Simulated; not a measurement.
# Se4In2Cd, PBE: a self-consistent calculation at fixed positions

Program: an electronic-structure code (development build), plane waves with its own PAW datasets. The cell is a crystal's, with a point defect. It was generated, and needn't be a real material.

## Input

Lengths are in Å, energies in eV and positions fractional. Keys for the starting density, mixing and convergence are left out.

```yaml
crystal:
  lattice:
    - [0.049595, 5.795162, 0.098251]
    - [6.006759, 0.049595, -0.091454]
    - [3.121789, 2.82181, -5.941733]
  atoms:
    - { symbol: Se, position: [0.375898, 0.412764, 0.716668] }
    - { symbol: In, position: [0.597953, 0.073082, 0.278224] }
    - { symbol: Se, position: [0.915581, 0.885714, 0.69875] }
    - { symbol: Se, position: [0.147043, 0.669121, 0.260471] }
    - { symbol: Cd, position: [0.019459, 0.94397, 0.031434] }
    - { symbol: In, position: [0.725017, 0.261434, 0.525935] }
    - { symbol: Se, position: [0.499446, 0.472865, 0.004523] }
kpoints:
  mp_grid: { grid: [4, 4, 3], shift: [0.0, 0.0, 0.5] }
magnetization:
  spin_polarized: false
scf:
  occupations: { method: fermi_dirac, width: 0.1489 }
  lower_state_search: "off"
hamiltonian:
  pseudopotentials: { kind: paw }
  xc: pbe
basis:
  ecutwfc: 420
```

## Result

- Free energy: -41325.1173 eV per cell, -5903.5882 eV per atom (its zero depends on the PAW datasets)
- Energy extrapolated to zero smearing: -41324.9775 eV per cell
- Valence electrons: 110
- k-points at the start of the run: 26
- Spin: not polarised

Electrons near each atom are the smooth valence density's integral over a sphere (radii in Å: Se 1.40, In 1.40, Cd 1.40). The spheres may overlap, only waves up to 11 Å⁻¹ are summed, and the values aren't ionic charges.

| Atom | Electrons |
|---|---|
| Se 1 | 14.98 |
| In 2 | 11.44 |
| Se 3 | 14.89 |
| Se 4 | 15.27 |
| Cd 5 | 19.05 |
| In 6 | 11.58 |
| Se 7 | 14.84 |

Long-wave Fourier components of the smooth valence density, as its integral over the cell times exp(-iG·r), in electrons:

| h k l | d, Å | Re | Im |
|---|---|---|---|
| 0 0 1 | 5.940 | 10.4 | 0.34 |
| 0 1 1 | 5.428 | 9.68 | 5.40 |
| 0 1 0 | 5.292 | 3.14 | 2.53 |
| 1 0 0 | 5.278 | 3.57 | 0.52 |
| 1 0 1 | 5.137 | -0.59 | -14.2 |
| 1 1 1 | 4.206 | 13.9 | 0.53 |
| 1 -1 0 | 4.132 | 20.7 | -11.3 |
| 1 -1 -1 | 3.468 | 30.6 | -44.6 |
| 1 1 0 | 3.437 | 41.4 | 47.0 |
| 1 1 2 | 3.428 | 35.0 | -44.1 |
| 0 1 2 | 3.355 | 2.52 | -16.1 |
| 1 0 -1 | 3.323 | 6.72 | -8.44 |
| 1 -1 1 | 3.321 | 25.9 | 30.5 |
| 0 1 -1 | 3.259 | -6.54 | 14.9 |

This state isn't known to be the ground state.
